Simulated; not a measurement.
# GdN, PBE: a self-consistent calculation at fixed positions

Program: an electronic-structure code (development build), plane waves with its own PAW datasets. The cell is strained, with displaced atoms. It was generated, and needn't be a real material.

## Input

Lengths are in Å, energies in eV and positions fractional. Keys for the starting density, mixing and convergence are left out.

```yaml
crystal:
  lattice:
    - [0.061543, 2.376986, 2.36085]
    - [2.537075, -0.039829, 2.462221]
    - [2.564264, 2.505547, -0.067018]
  atoms:
    - { symbol: Gd, position: [0.003524, 0.936887, 0.052347] }
    - { symbol: "N", position: [0.412117, 0.5475, 0.46941] }
kpoints:
  mp_grid: { grid: [7, 6, 6], shift: [0.0, 0.5, 0.5] }
magnetization:
  spin_polarized: false
scf:
  occupations: { method: fermi_dirac }
  lower_state_search: "off"
hamiltonian:
  pseudopotentials: { kind: paw }
  xc: pbe
basis:
  ecutwfc: 420
```

## Result

- Free energy: -9711.6509 eV per cell, -4855.8255 eV per atom (its zero depends on the PAW datasets)
- Energy extrapolated to zero smearing: -9711.2995 eV per cell
- Valence electrons: 23
- k-points at the start of the run: 126
- Spin: not polarised

Electrons near each atom are the smooth valence density's integral over a sphere (radii in Å: Gd 1.40, N 1.02). The spheres may overlap, only waves up to 11 Å⁻¹ are summed, and the values aren't ionic charges.

| Atom | Electrons |
|---|---|
| Gd 1 | 16.16 |
| N 2 | 4.86 |

Long-wave Fourier components of the smooth valence density, as its integral over the cell times exp(-iG·r), in electrons:

| h k l | d, Å | Re | Im |
|---|---|---|---|
| 0 0 1 | 2.943 | 6.43 | -4.02 |
| 0 1 0 | 2.902 | 6.20 | 4.97 |
| 1 1 1 | 2.835 | 7.01 | -0.99 |
| 1 0 0 | 2.744 | 6.99 | -1.91 |
| 0 1 1 | 2.518 | 11.8 | 0.28 |
| 1 0 1 | 2.456 | 10.2 | -0.97 |
| 1 1 0 | 2.441 | 10.7 | 3.83 |
| 0 1 -1 | 1.794 | 5.46 | 2.79 |
| 1 1 2 | 1.791 | 6.44 | -0.52 |
| 1 2 1 | 1.766 | 6.28 | 2.47 |
| 1 0 -1 | 1.739 | 6.25 | 2.05 |
| 1 -1 0 | 1.727 | 5.53 | -0.90 |
| 2 1 1 | 1.674 | 5.40 | 1.26 |
| 0 1 2 | 1.530 | 2.63 | -1.08 |

This state isn't known to be the ground state.
